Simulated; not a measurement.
# CH4, PBE: a self-consistent calculation at fixed positions

Program: an electronic-structure code (development build), plane waves with its own PAW datasets. The system is an isolated atom, molecule or cluster in a periodic box.

## Input

Lengths are in Å, energies in eV and positions fractional. Keys for the starting density, mixing and convergence are left out.

```yaml
crystal:
  lattice:
    - [10.815004, 0.0, 0.0]
    - [0.0, 10.593259, 0.0]
    - [0.0, 0.0, 10.765682]
  atoms:
    - { symbol: C, position: [0.490756711, 0.50189563, 0.49159674] }
    - { symbol: H, position: [0.453498808, 0.45412322, 0.572133967] }
    - { symbol: H, position: [0.425914725, 0.565169731, 0.456666637] }
    - { symbol: H, position: [0.510801587, 0.434830269, 0.427866033] }
    - { symbol: H, position: [0.574085275, 0.543779942, 0.522982265] }
kpoints:
  mp_grid: { grid: [1, 1, 1], shift: [0.0, 0.0, 0.0] }
magnetization:
  spin_polarized: false
scf:
  occupations: { method: fermi_dirac }
  lower_state_search: "off"
hamiltonian:
  pseudopotentials: { kind: paw }
  xc: pbe
basis:
  ecutwfc: 420
```

## Result

- Free energy: -315.4697 eV per cell, -63.0939 eV per atom (its zero depends on the PAW datasets)
- Energy extrapolated to zero smearing: -315.4697 eV per cell
- Valence electrons: 8
- k-points at the start of the run: 1
- Spin: not polarised

Electrons near each atom are the smooth valence density's integral over a sphere (radii in Å: C 1.06, H 0.66). The spheres may overlap, only waves up to 11 Å⁻¹ are summed, and the values aren't ionic charges.

| Atom | Electrons |
|---|---|
| C 1 | 4.79 |
| H 2 | 0.88 |
| H 3 | 0.93 |
| H 4 | 0.98 |
| H 5 | 0.91 |

Long-wave Fourier components of the smooth valence density, as its integral over the cell times exp(-iG·r), in electrons:

| h k l | d, Å | Re | Im |
|---|---|---|---|
| 1 0 0 | 10.815 | -7.46 | -0.44 |
| 0 0 1 | 10.766 | -7.47 | -0.32 |
| 0 1 0 | 10.593 | -7.47 | 0.04 |
| 1 0 1 | 7.630 | 6.94 | 0.71 |
| 1 0 -1 | 7.630 | 7.00 | 0.08 |
| 1 1 0 | 7.568 | 6.97 | 0.41 |
| 1 -1 0 | 7.568 | 6.97 | 0.39 |
| 0 1 1 | 7.551 | 7.00 | 0.21 |
| 0 1 -1 | 7.551 | 6.96 | -0.36 |
| 1 1 1 | 6.191 | -6.50 | -0.69 |
| 1 1 -1 | 6.191 | -6.54 | 0.04 |
| 1 -1 1 | 6.191 | -6.49 | -0.57 |
| 1 -1 -1 | 6.191 | -6.55 | -0.20 |
| 2 0 0 | 5.407 | 6.07 | 0.76 |

This state isn't known to be the ground state.
